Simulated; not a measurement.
# NiCe, r2SCAN: a self-consistent calculation at fixed positions

Program: an electronic-structure code (development build), plane waves with its own PAW datasets. The cell is a known structure type with other elements put in, at an estimated volume. It was generated, and needn't be a real material.

## Input

Lengths are in Å, energies in eV and positions fractional. Keys for the starting density, mixing and convergence are left out.

```yaml
crystal:
  lattice:
    - [3.57407, 0.0, 0.0]
    - [0.0, 3.57407, 0.0]
    - [0.0, 0.0, 3.57407]
  atoms:
    - { symbol: Ni, position: [0.0, 0.0, 0.0] }
    - { symbol: Ce, position: [0.5, 0.5, 0.5] }
kpoints:
  mp_grid: { grid: [5, 5, 5], shift: [0.0, 0.0, 0.0] }
magnetization:
  spin_polarized: false
scf:
  occupations: { method: fermi_dirac }
  lower_state_search: standard
hamiltonian:
  pseudopotentials: { kind: paw }
  xc: r2scan
basis:
  ecutwfc: 500
```

## Result

- Free energy: -12435.1061 eV per cell, -6217.5531 eV per atom (its zero depends on the PAW datasets)
- Energy extrapolated to zero smearing: -12435.0164 eV per cell
- Valence electrons: 30
- k-points at the start of the run: 10
- Spin: not polarised

Electrons near each atom are the smooth valence density's integral over a sphere (radii in Å: Ni 1.38, Ce 1.40). The spheres may overlap, only waves up to 11 Å⁻¹ are summed, and the values aren't ionic charges.

| Atom | Electrons |
|---|---|
| Ni 1 | 17.41 |
| Ce 2 | 9.36 |

Long-wave Fourier components of the smooth valence density, as the integral over the cell of the density times exp(-iG·r), in electrons:

| h k l | d, Å | Re | Im |
|---|---|---|---|
| 0 0 1 | 3.574 | 8.90 | 0.00 |
| 0 1 0 | 3.574 | 8.90 | 0.00 |
| 1 0 0 | 3.574 | 8.90 | 0.00 |
| 0 1 1 | 2.527 | 15.6 | 0.00 |
| 0 1 -1 | 2.527 | 15.6 | 0.00 |
| 1 0 1 | 2.527 | 15.6 | 0.00 |
| 1 0 -1 | 2.527 | 15.6 | 0.00 |
| 1 1 0 | 2.527 | 15.6 | 0.00 |
| 1 -1 0 | 2.527 | 15.6 | 0.00 |
| 1 1 1 | 2.063 | 8.88 | 0.00 |
| 1 1 -1 | 2.063 | 8.88 | 0.00 |
| 1 -1 1 | 2.063 | 8.88 | 0.00 |
| 1 -1 -1 | 2.063 | 8.88 | 0.00 |
| 0 0 2 | 1.787 | 10.2 | 0.00 |

This state isn't known to be the ground state. Spin polarisation was switched off, and a magnetic state may lie much lower.
